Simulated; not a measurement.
# Cs2O2, a composed functional: a self-consistent calculation at fixed positions

Program: an electronic-structure code (development build), plane waves with its own PAW datasets. The cell is disordered. It was generated, and needn't be a real material.

## Input

Lengths are in Å, energies in eV and positions fractional. Keys for the starting density, mixing and convergence are left out.

```yaml
crystal:
  lattice:
    - [4.763174, 0.751361, 0.836341]
    - [0.195182, 5.569998, -0.457435]
    - [-0.427835, 0.061832, 4.439502]
  atoms:
    - { symbol: Cs, position: [0.66475, 0.675101, 0.970907] }
    - { symbol: Cs, position: [0.984586, 0.148566, 0.399735] }
    - { symbol: O, position: [0.334592, 0.732607, 0.513839] }
    - { symbol: O, position: [0.156181, 0.594582, 0.249314] }
kpoints:
  mp_grid: { grid: [4, 4, 4], shift: [0.5, 0.0, 0.5] }
magnetization:
  spin_polarized: false
scf:
  occupations: { method: cold, width: 0.0415 }
  lower_state_search: "off"
hamiltonian:
  pseudopotentials: { kind: paw }
  xc:
    exchange: { pbe: { weight: 1.0, kappa: 0.632, mu: 0.1637 } }
    correlation: lyp
basis:
  ecutwfc: 420
```

## Result

- Free energy: -12341.6333 eV per cell, -3085.4083 eV per atom (its zero depends on the PAW datasets)
- Energy extrapolated to zero smearing: -12341.6333 eV per cell
- Valence electrons: 30
- k-points at the start of the run: 32
- Spin: not polarised

Electrons near each atom are the smooth valence density's integral over a sphere (radii in Å: Cs 1.40, O 0.95). The spheres may overlap, only waves up to 11 Å⁻¹ are summed, and the values aren't ionic charges.

| Atom | Electrons |
|---|---|
| Cs 1 | 6.72 |
| Cs 2 | 6.69 |
| O 3 | 5.43 |
| O 4 | 5.42 |

Long-wave Fourier components of the smooth valence density, as its integral over the cell times exp(-iG·r), in electrons:

| h k l | d, Å | Re | Im |
|---|---|---|---|
| 0 1 0 | 5.487 | -4.58 | 9.55 |
| 1 0 0 | 4.800 | 3.02 | -3.94 |
| 0 0 1 | 4.430 | -4.46 | -7.04 |
| 1 1 0 | 3.985 | 5.33 | -4.34 |
| 0 1 -1 | 3.602 | -2.96 | -0.81 |
| 1 0 1 | 3.417 | -6.39 | 1.45 |
| 1 -1 0 | 3.329 | -2.63 | 7.92 |
| 0 1 1 | 3.310 | -3.05 | 3.18 |
| 1 0 -1 | 3.115 | 1.78 | 11.2 |
| 1 1 1 | 2.984 | -3.37 | 0.33 |
| 1 1 -1 | 2.941 | -10.7 | 2.25 |
| 1 -1 1 | 2.824 | 7.51 | -0.89 |
| 0 2 0 | 2.744 | -4.61 | -8.87 |
| 1 2 0 | 2.591 | 0.73 | -1.87 |

This state isn't known to be the ground state.
